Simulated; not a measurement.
# Sn2Zr2F12, RPBE: a self-consistent calculation at fixed positions

Program: an electronic-structure code (development build), plane waves with its own PAW datasets. The cell is strained, with displaced atoms. It was generated, and needn't be a real material.

## Input

Lengths are in Å, energies in eV and positions fractional. Keys for the starting density, mixing and convergence are left out.

```yaml
crystal:
  lattice:
    - [6.695203, 0.132741, -0.11569]
    - [0.105406, 5.192534, -0.025464]
    - [-3.01863, -0.088562, 6.182559]
  atoms:
    - { symbol: Sn, position: [0.732658, 0.026052, 0.224473] }
    - { symbol: Sn, position: [0.233864, 0.974025, 0.73405] }
    - { symbol: Zr, position: [0.737653, 0.474242, 0.728848] }
    - { symbol: Zr, position: [0.264697, 0.51435, 0.251525] }
    - { symbol: F, position: [0.669538, 0.206781, 0.896543] }
    - { symbol: F, position: [0.833994, 0.203083, 0.575726] }
    - { symbol: F, position: [0.326403, 0.804504, 0.094086] }
    - { symbol: F, position: [0.17878, 0.797742, 0.425496] }
    - { symbol: F, position: [0.926798, 0.660949, 0.051203] }
    - { symbol: F, position: [0.566657, 0.697557, 0.466932] }
    - { symbol: F, position: [0.087151, 0.314291, 0.966857] }
    - { symbol: F, position: [0.401306, 0.29817, 0.543844] }
    - { symbol: F, position: [0.523868, 0.667812, 0.817464] }
    - { symbol: F, position: [0.994392, 0.715604, 0.706378] }
    - { symbol: F, position: [0.501634, 0.306271, 0.209638] }
    - { symbol: F, position: [0.02906, 0.3214, 0.312924] }
kpoints:
  mp_grid: { grid: [3, 4, 3], shift: [0.0, 0.5, 0.0] }
magnetization:
  spin_polarized: false
scf:
  occupations: { method: fermi_dirac }
  lower_state_search: "off"
hamiltonian:
  pseudopotentials: { kind: paw }
  xc: rpbe
basis:
  ecutwfc: 420
```

## Result

- Free energy: -30187.1727 eV per cell, -1886.6983 eV per atom (its zero depends on the PAW datasets)
- Energy extrapolated to zero smearing: -30187.1727 eV per cell
- Valence electrons: 136
- k-points at the start of the run: 18
- Spin: not polarised

Electrons near each atom are the smooth valence density's integral over a sphere (radii in Å: Sn 1.40, Zr 1.40, F 0.96). The spheres may overlap, only waves up to 11 Å⁻¹ are summed, and the values aren't ionic charges.

| Atom | Electrons |
|---|---|
| Sn 1 | 12.02 |
| Sn 2 | 12.08 |
| Zr 3 | 10.33 |
| Zr 4 | 10.40 |
| F 5 | 6.76 |
| F 6 | 6.77 |
| F 7 | 6.75 |
| F 8 | 6.77 |
| F 9 | 6.76 |
| F 10 | 6.80 |
| F 11 | 6.77 |
| F 12 | 6.76 |
| F 13 | 6.76 |
| F 14 | 6.76 |
| F 15 | 6.81 |
| F 16 | 6.74 |

Long-wave Fourier components of the smooth valence density, as its integral over the cell times exp(-iG·r), in electrons:

| h k l | d, Å | Re | Im |
|---|---|---|---|
| 0 0 1 | 6.129 | -1.65 | -0.02 |
| 1 0 0 | 5.963 | -1.54 | -2.00 |
| 1 0 -1 | 5.782 | 9.43 | 0.85 |
| 0 1 0 | 5.189 | -7.61 | -1.23 |
| 0 1 -1 | 3.978 | 4.01 | -0.51 |
| 1 1 0 | 3.978 | 13.1 | 0.03 |
| 0 1 1 | 3.943 | -5.35 | 1.51 |
| 1 1 -1 | 3.940 | -37.0 | -1.92 |
| 1 -1 0 | 3.854 | -11.8 | -0.86 |
| 1 -1 -1 | 3.789 | -38.0 | -2.14 |
| 1 0 1 | 3.545 | -2.77 | 4.44 |
| 1 0 -2 | 3.431 | 0.46 | -0.18 |
| 2 0 -1 | 3.344 | -1.28 | -1.59 |
| 0 0 2 | 3.065 | -15.2 | -4.68 |

This state isn't known to be the ground state.
